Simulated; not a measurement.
# Sb3Ti2Cu, PBE: a self-consistent calculation at fixed positions

Program: an electronic-structure code (development build), plane waves with its own PAW datasets. The cell matches entry 1526687 of the Crystallography Open Database, at 1.000 times its volume per atom.

## Input

Lengths are in Å, energies in eV and positions fractional. Keys for the starting density, mixing and convergence are left out.

```yaml
crystal:
  lattice:
    - [3.924253, 0.0, 0.0]
    - [0.0, 3.924253, 0.0]
    - [0.0, 0.0, 8.645498]
  atoms:
    - { symbol: Sb, position: [0.0, 0.5, 0.3835] }
    - { symbol: Sb, position: [0.5, 0.0, 0.6165] }
    - { symbol: Ti, position: [0.0, 0.5, 0.7315] }
    - { symbol: Ti, position: [0.5, 0.0, 0.2685] }
    - { symbol: Sb, position: [0.5, 0.5, 0.0] }
    - { symbol: Cu, position: [0.0, 0.0, 0.0] }
kpoints:
  mp_grid: { grid: [5, 5, 2], shift: [0.5, 0.5, 0.5] }
magnetization:
  spin_polarized: false
scf:
  occupations: { method: fermi_dirac, width: 0.0323 }
  lower_state_search: "off"
hamiltonian:
  pseudopotentials: { kind: paw }
  xc: pbe
basis:
  ecutwfc: 420
```

## Result

- Free energy: -31079.3874 eV per cell, -5179.8979 eV per atom (its zero depends on the PAW datasets)
- Energy extrapolated to zero smearing: -31079.3781 eV per cell
- Valence electrons: 88
- k-points at the start of the run: 6
- Spin: not polarised

Electrons near each atom are the smooth valence density's integral over a sphere (radii in Å: Sb 1.40, Ti 1.40, Cu 1.40). The spheres may overlap, only waves up to 11 Å⁻¹ are summed, and the values aren't ionic charges.

| Atom | Electrons |
|---|---|
| Sb 1 | 13.12 |
| Sb 2 | 13.12 |
| Ti 3 | 10.65 |
| Ti 4 | 10.65 |
| Sb 5 | 13.11 |
| Cu 6 | 18.40 |

Long-wave Fourier components of the smooth valence density, as its integral over the cell times exp(-iG·r), in electrons:

| h k l | d, Å | Re | Im |
|---|---|---|---|
| 0 0 1 | 8.646 | 8.93 | 0.00 |
| 0 0 2 | 4.323 | 12.4 | 0.00 |
| 0 1 0 | 3.924 | 5.34 | 0.00 |
| 1 0 0 | 3.924 | 5.34 | 0.00 |
| 0 1 1 | 3.573 | 5.49 | -2.75 |
| 0 1 -1 | 3.573 | 5.49 | 2.75 |
| 1 0 1 | 3.573 | 5.49 | 2.75 |
| 1 0 -1 | 3.573 | 5.49 | -2.75 |
| 0 1 2 | 2.906 | 5.73 | -13.9 |
| 0 1 -2 | 2.906 | 5.73 | 13.9 |
| 1 0 2 | 2.906 | 5.73 | 13.9 |
| 1 0 -2 | 2.906 | 5.73 | -13.9 |
| 0 0 3 | 2.882 | 37.8 | 0.00 |
| 1 1 0 | 2.775 | -7.78 | 0.00 |

This state isn't known to be the ground state.
